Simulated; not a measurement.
# Hg2Pr2Cs2Se6, PBE: a self-consistent calculation at fixed positions

Program: an electronic-structure code (development build), plane waves with its own PAW datasets. The cell is a slab in vacuum. It was generated, and needn't be a real material.

## Input

Lengths are in Å, energies in eV and positions fractional. Keys for the starting density, mixing and convergence are left out.

```yaml
crystal:
  lattice:
    - [7.962233, 0.0, 0.0]
    - [0.157977, 10.950839, 0.0]
    - [0.0, 0.0, 13.8808]
  atoms:
    - { symbol: Hg, position: [0.033338, 0.753645, 0.115716] }
    - { symbol: Hg, position: [0.869153, 0.247753, 0.09124] }
    - { symbol: Pr, position: [0.8958, 0.001264, 0.251246] }
    - { symbol: Pr, position: [0.89437, 0.505145, 0.256703] }
    - { symbol: Cs, position: [0.497314, 0.752097, 0.027882] }
    - { symbol: Cs, position: [0.407125, 0.245266, 0.172613] }
    - { symbol: Se, position: [0.183648, 0.949346, 0.138604] }
    - { symbol: Se, position: [0.728473, 0.456492, 0.066382] }
    - { symbol: Se, position: [0.728849, 0.04903, 0.069274] }
    - { symbol: Se, position: [0.184449, 0.538645, 0.138108] }
    - { symbol: Se, position: [0.76208, 0.74893, 0.232258] }
    - { symbol: Se, position: [0.011945, 0.253272, 0.268705] }
kpoints:
  mp_grid: { grid: [3, 2, 1], shift: [0.5, 0.0, 0.0] }
magnetization:
  spin_polarized: false
scf:
  occupations: { method: fermi_dirac }
  lower_state_search: "off"
hamiltonian:
  pseudopotentials: { kind: paw }
  xc: pbe
basis:
  ecutwfc: 420
```

## Result

- Free energy: -85660.8827 eV per cell, -7138.4069 eV per atom (its zero depends on the PAW datasets)
- Energy extrapolated to zero smearing: -85660.3258 eV per cell
- Valence electrons: 180
- k-points at the start of the run: 4
- Spin: not polarised

Electrons near each atom are the smooth valence density's integral over a sphere (radii in Å: Hg 1.40, Pr 1.40, Cs 1.40, Se 1.40). The spheres may overlap, only waves up to 11 Å⁻¹ are summed, and the values aren't ionic charges.

| Atom | Electrons |
|---|---|
| Hg 1 | 18.61 |
| Hg 2 | 18.64 |
| Pr 3 | 10.40 |
| Pr 4 | 10.39 |
| Cs 5 | 6.68 |
| Cs 6 | 6.69 |
| Se 7 | 15.03 |
| Se 8 | 14.94 |
| Se 9 | 15.01 |
| Se 10 | 14.94 |
| Se 11 | 15.03 |
| Se 12 | 15.04 |

Long-wave Fourier components of the smooth valence density, as its integral over the cell times exp(-iG·r), in electrons:

| h k l | d, Å | Re | Im |
|---|---|---|---|
| 0 0 1 | 13.881 | 91.7 | -125 |
| 0 1 0 | 10.951 | 0.11 | -0.09 |
| 0 1 1 | 8.597 | 0.82 | 2.86 |
| 0 1 -1 | 8.597 | 0.43 | 3.26 |
| 1 0 0 | 7.961 | 59.2 | 35.3 |
| 0 0 2 | 6.940 | -23.6 | -93.5 |
| 1 0 1 | 6.906 | 35.2 | -34.8 |
| 1 0 -1 | 6.906 | -3.02 | 69.4 |
| 1 1 0 | 6.484 | 13.1 | -4.85 |
| 1 -1 0 | 6.396 | -13.0 | 4.88 |
| 1 1 1 | 5.875 | 21.7 | 4.63 |
| 1 1 -1 | 5.875 | 24.8 | 3.79 |
| 0 1 2 | 5.862 | 6.52 | -4.05 |
| 0 1 -2 | 5.862 | -6.60 | -1.18 |

This state isn't known to be the ground state.
